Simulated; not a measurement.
# Tb2O4, PBE +U: a self-consistent calculation at fixed positions

Program: an electronic-structure code (development build), plane waves with its own PAW datasets. The cell is a known structure type with other elements put in, at an estimated volume. It was generated, and needn't be a real material.

## Input

Lengths are in Å, energies in eV and positions fractional. Keys for the starting density, mixing and convergence are left out.

```yaml
crystal:
  lattice:
    - [2.53313147, 2.53313147, 0.0]
    - [-2.53313147, 2.53313147, 0.0]
    - [0.0, 0.0, 5.06626295]
  atoms:
    - { symbol: Tb, position: [0.0, 0.0, 0.0], spin: 7.0 }
    - { symbol: Tb, position: [0.5, 0.5, 0.5], spin: -7.0 }
    - { symbol: O, position: [0.5, 0.0, 0.25] }
    - { symbol: O, position: [0.0, 0.5, 0.75] }
    - { symbol: O, position: [0.5, 0.0, 0.75] }
    - { symbol: O, position: [0.0, 0.5, 0.25] }
kpoints:
  mp_grid: { grid: [5, 5, 4], shift: [0.5, 0.5, 0.5] }
magnetization:
  spin_polarized: true
scf:
  occupations: { method: fermi_dirac }
hamiltonian:
  pseudopotentials: { kind: paw }
  xc: pbe
  hubbard:
    projectors: all-electron-ortho-atomic
    sites: [{ species: Tb, l: f, u_eff: 4.13 }]
basis:
  ecutwfc: 420
```

## Result

- Free energy: -22162.0347 eV per cell, -3693.6724 eV per atom (its zero depends on the PAW datasets)
- Energy extrapolated to zero smearing: -22162.0306 eV per cell
- Valence electrons: 62
- k-points at the start of the run: 12
- Spin: collinear
- Total spin moment of the cell: about 0.0 μB

Electrons near each atom are the smooth valence density's integral over a sphere (radii in Å: Tb 1.40, O 0.95). The spheres may overlap, only waves up to 11 Å⁻¹ are summed, and the values aren't ionic charges. The spin moments are the program's own, from other spheres that don't overlap.

| Atom | Electrons | Spin moment, μB |
|---|---|---|
| Tb 1 | 17.17 | 6.41 |
| Tb 2 | 17.18 | -6.41 |
| O 3 | 5.81 | 0.00 |
| O 4 | 5.81 | 0.00 |
| O 5 | 5.81 | 0.00 |
| O 6 | 5.81 | 0.00 |

Long-wave Fourier components of the smooth valence density, as its integral over the cell times exp(-iG·r), in electrons:

| h k l | d, Å | Re | Im |
|---|---|---|---|
| 0 1 1 | 2.925 | 22.4 | 0.00 |
| 0 1 -1 | 2.925 | 22.4 | 0.00 |
| 1 0 1 | 2.925 | 22.4 | 0.00 |
| 1 0 -1 | 2.925 | 22.4 | 0.00 |
| 0 0 2 | 2.533 | 3.53 | 0.00 |
| 1 1 0 | 2.533 | 3.54 | 0.00 |
| 1 -1 0 | 2.533 | 3.54 | 0.00 |
| 1 1 2 | 1.791 | 22.9 | 0.00 |
| 1 1 -2 | 1.791 | 22.9 | 0.00 |
| 1 -1 2 | 1.791 | 22.9 | 0.00 |
| 1 -1 -2 | 1.791 | 22.9 | 0.00 |
| 0 2 0 | 1.791 | 22.9 | 0.00 |
| 2 0 0 | 1.791 | 22.9 | 0.00 |
| 0 1 3 | 1.528 | 9.25 | 0.00 |

This state isn't known to be the ground state. An open f shell has many self-consistent states, and a run often ends in a higher one.
